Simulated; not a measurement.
# FeO3Tm, r2SCAN: a self-consistent calculation at fixed positions

Program: an electronic-structure code (development build), plane waves with its own PAW datasets. The cell is a known structure type with other elements put in, then strained and with its atoms displaced. It was generated, and needn't be a real material.

## Input

Lengths are in Å, energies in eV and positions fractional. Keys for the starting density, mixing and convergence are left out.

```yaml
crystal:
  lattice:
    - [3.675581, 0.014867, -0.01296]
    - [0.014867, 3.643845, -0.013695]
    - [-0.01296, -0.013695, 3.61744]
  atoms:
    - { symbol: Fe, position: [0.527768, 0.485928, 0.527701] }
    - { symbol: O, position: [0.481419, 0.462281, 0.9403] }
    - { symbol: O, position: [0.066673, 0.525559, 0.541281] }
    - { symbol: O, position: [0.536903, 0.941722, 0.552985] }
    - { symbol: Tm, position: [0.009754, 0.003146, 0.955129] }
kpoints:
  mp_grid: { grid: [5, 5, 5], shift: [0.0, 0.5, 0.5] }
magnetization:
  spin_polarized: false
scf:
  occupations: { method: fermi_dirac }
  lower_state_search: standard
hamiltonian:
  pseudopotentials: { kind: paw }
  xc: r2scan
basis:
  ecutwfc: 500
```

## Result

- Free energy: -19113.8157 eV per cell, -3822.7631 eV per atom (its zero depends on the PAW datasets)
- Energy extrapolated to zero smearing: -19113.6022 eV per cell
- Valence electrons: 57
- k-points at the start of the run: 63
- Spin: not polarised

Electrons near each atom are the smooth valence density's integral over a sphere (radii in Å: Fe 1.40, O 0.95, Tm 1.40). The spheres may overlap, only waves up to 11 Å⁻¹ are summed, and the values aren't ionic charges.

| Atom | Electrons |
|---|---|
| Fe 1 | 19.13 |
| O 2 | 6.07 |
| O 3 | 5.89 |
| O 4 | 5.91 |
| Tm 5 | 20.90 |

Long-wave Fourier components of the smooth valence density, as its integral over the cell times exp(-iG·r), in electrons:

| h k l | d, Å | Re | Im |
|---|---|---|---|
| 1 0 0 | 3.675 | -0.08 | -0.36 |
| 0 1 0 | 3.644 | -0.08 | -0.03 |
| 0 0 1 | 3.617 | -0.47 | 11.7 |
| 1 1 0 | 2.598 | 21.0 | 1.06 |
| 1 0 -1 | 2.587 | 20.0 | -2.76 |
| 1 -1 0 | 2.577 | 21.0 | -0.44 |
| 0 1 -1 | 2.577 | 20.6 | -3.28 |
| 1 0 1 | 2.569 | 20.3 | -1.92 |
| 0 1 1 | 2.558 | 20.3 | -1.27 |
| 1 1 -1 | 2.121 | 12.0 | -4.78 |
| 1 1 1 | 2.100 | 11.3 | 3.79 |
| 1 -1 1 | 2.099 | 11.8 | 3.20 |
| 1 -1 -1 | 2.099 | 12.1 | -5.53 |
| 2 0 0 | 1.838 | 24.6 | -6.54 |

This state isn't known to be the ground state.
